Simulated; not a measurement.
# Pr2Fe2Cl6, a composed functional: a self-consistent calculation at fixed positions

Program: an electronic-structure code (development build), plane waves with its own PAW datasets. The cell is a known structure type with other elements put in, at an estimated volume. It was generated, and needn't be a real material.

## Input

Lengths are in Å, energies in eV and positions fractional. Keys for the starting density, mixing and convergence are left out.

```yaml
crystal:
  lattice:
    - [6.646949, 0.0, 0.0]
    - [-3.323475, 5.756432, 0.0]
    - [0.0, 0.0, 5.232796]
  atoms:
    - { symbol: Pr, position: [0.33333, 0.66667, 0.24064] }
    - { symbol: Pr, position: [0.66667, 0.33333, 0.74064] }
    - { symbol: Fe, position: [0.0, 0.0, 0.99046] }
    - { symbol: Fe, position: [0.0, 0.0, 0.49046] }
    - { symbol: Cl, position: [0.16846, 0.33692, 0.73768] }
    - { symbol: Cl, position: [0.66308, 0.83154, 0.74047] }
    - { symbol: Cl, position: [0.16846, 0.83154, 0.74047] }
    - { symbol: Cl, position: [0.83154, 0.66308, 0.24047] }
    - { symbol: Cl, position: [0.33692, 0.16846, 0.24047] }
    - { symbol: Cl, position: [0.83154, 0.16846, 0.24047] }
kpoints:
  mp_grid: { grid: [3, 3, 4], shift: [0.0, 0.0, 0.0] }
magnetization:
  spin_polarized: false
scf:
  occupations: { method: fermi_dirac }
  lower_state_search: "off"
hamiltonian:
  pseudopotentials: { kind: paw }
  xc:
    exchange: { pbe: { weight: 1.0, kappa: 0.875, mu: 0.2244 } }
    correlation: lda
basis:
  ecutwfc: 420
```

## Result

- Free energy: -29641.4745 eV per cell, -2964.1474 eV per atom (its zero depends on the PAW datasets)
- Energy extrapolated to zero smearing: -29640.7963 eV per cell
- Valence electrons: 100
- k-points at the start of the run: 14
- Spin: not polarised

Electrons near each atom are the smooth valence density's integral over a sphere (radii in Å: Pr 1.40, Fe 1.40, Cl 1.28). The spheres may overlap, only waves up to 11 Å⁻¹ are summed, and the values aren't ionic charges.

| Atom | Electrons |
|---|---|
| Pr 1 | 10.39 |
| Pr 2 | 10.39 |
| Fe 3 | 16.05 |
| Fe 4 | 16.06 |
| Cl 5 | 6.39 |
| Cl 6 | 6.39 |
| Cl 7 | 6.39 |
| Cl 8 | 6.39 |
| Cl 9 | 6.39 |
| Cl 10 | 6.39 |

Long-wave Fourier components of the smooth valence density, as its integral over the cell times exp(-iG·r), in electrons:

| h k l | d, Å | Re | Im |
|---|---|---|---|
| 0 1 0 | 5.756 | 24.4 | 0.00 |
| 1 0 0 | 5.756 | 24.4 | 0.00 |
| 1 -1 0 | 5.756 | 24.4 | 0.00 |
| 0 0 1 | 5.233 | -0.10 | -0.01 |
| 0 1 1 | 3.872 | 4.76 | 0.34 |
| 0 1 -1 | 3.872 | -4.67 | 0.34 |
| 1 0 1 | 3.872 | -4.77 | -0.20 |
| 1 0 -1 | 3.872 | 4.69 | -0.19 |
| 1 -1 1 | 3.872 | 4.69 | 0.19 |
| 1 -1 -1 | 3.872 | -4.77 | 0.20 |
| 1 1 0 | 3.324 | 29.3 | 0.00 |
| 1 -2 0 | 3.324 | 29.3 | 0.00 |
| 2 -1 0 | 3.324 | 29.3 | 0.00 |
| 0 2 0 | 2.878 | 7.10 | 0.00 |

This state isn't known to be the ground state.
